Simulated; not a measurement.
# SeHg5, r2SCAN: a self-consistent calculation at fixed positions

Program: an electronic-structure code (development build), plane waves with its own PAW datasets. The cell is a known structure type with other elements put in, at an estimated volume. It was generated, and needn't be a real material.

## Input

Lengths are in Å, energies in eV and positions fractional. Keys for the starting density, mixing and convergence are left out.

```yaml
crystal:
  lattice:
    - [0.0, 4.203855, 4.203855]
    - [4.203855, 0.0, 4.203855]
    - [4.203855, 4.203855, 0.0]
  atoms:
    - { symbol: Se, position: [0.0, 0.0, 0.0] }
    - { symbol: Hg, position: [0.625, 0.625, 0.625] }
    - { symbol: Hg, position: [0.125, 0.625, 0.625] }
    - { symbol: Hg, position: [0.625, 0.625, 0.125] }
    - { symbol: Hg, position: [0.625, 0.125, 0.625] }
    - { symbol: Hg, position: [0.25, 0.25, 0.25] }
kpoints:
  mp_grid: { grid: [4, 4, 4], shift: [0.0, 0.0, 0.0] }
magnetization:
  spin_polarized: false
scf:
  occupations: { method: gaussian, width: 0.0526 }
  lower_state_search: "off"
hamiltonian:
  pseudopotentials: { kind: paw }
  xc: r2scan
basis:
  ecutwfc: 500
```

## Result

- Free energy: -74615.8533 eV per cell, -12435.9755 eV per atom (its zero depends on the PAW datasets)
- Energy extrapolated to zero smearing: -74615.8429 eV per cell
- Valence electrons: 116
- k-points at the start of the run: 8
- Spin: not polarised

Electrons near each atom are the smooth valence density's integral over a sphere (radii in Å: Se 1.40, Hg 1.40). The spheres may overlap, only waves up to 11 Å⁻¹ are summed, and the values aren't ionic charges.

| Atom | Electrons |
|---|---|
| Se 1 | 14.72 |
| Hg 2 | 18.55 |
| Hg 3 | 18.55 |
| Hg 4 | 18.55 |
| Hg 5 | 18.55 |
| Hg 6 | 18.51 |

Long-wave Fourier components of the smooth valence density, as its integral over the cell times exp(-iG·r), in electrons:

| h k l | d, Å | Re | Im |
|---|---|---|---|
| 0 0 1 | 4.854 | -9.61 | 6.75 |
| 0 1 0 | 4.854 | -9.61 | 6.75 |
| 1 0 0 | 4.854 | -9.61 | 6.75 |
| 1 1 1 | 4.854 | -9.61 | -6.75 |
| 0 1 1 | 4.204 | -2.56 | 0.00 |
| 1 0 1 | 4.204 | -2.56 | 0.00 |
| 1 1 0 | 4.204 | -2.56 | 0.00 |
| 0 1 -1 | 2.973 | 23.3 | 0.00 |
| 1 0 -1 | 2.973 | 23.3 | 0.00 |
| 1 1 2 | 2.973 | 23.3 | 0.00 |
| 1 -1 0 | 2.973 | 23.3 | 0.00 |
| 1 2 1 | 2.973 | 23.3 | 0.00 |
| 2 1 1 | 2.973 | 23.3 | 0.00 |
| 0 1 2 | 2.535 | 24.6 | 25.7 |

This state isn't known to be the ground state.
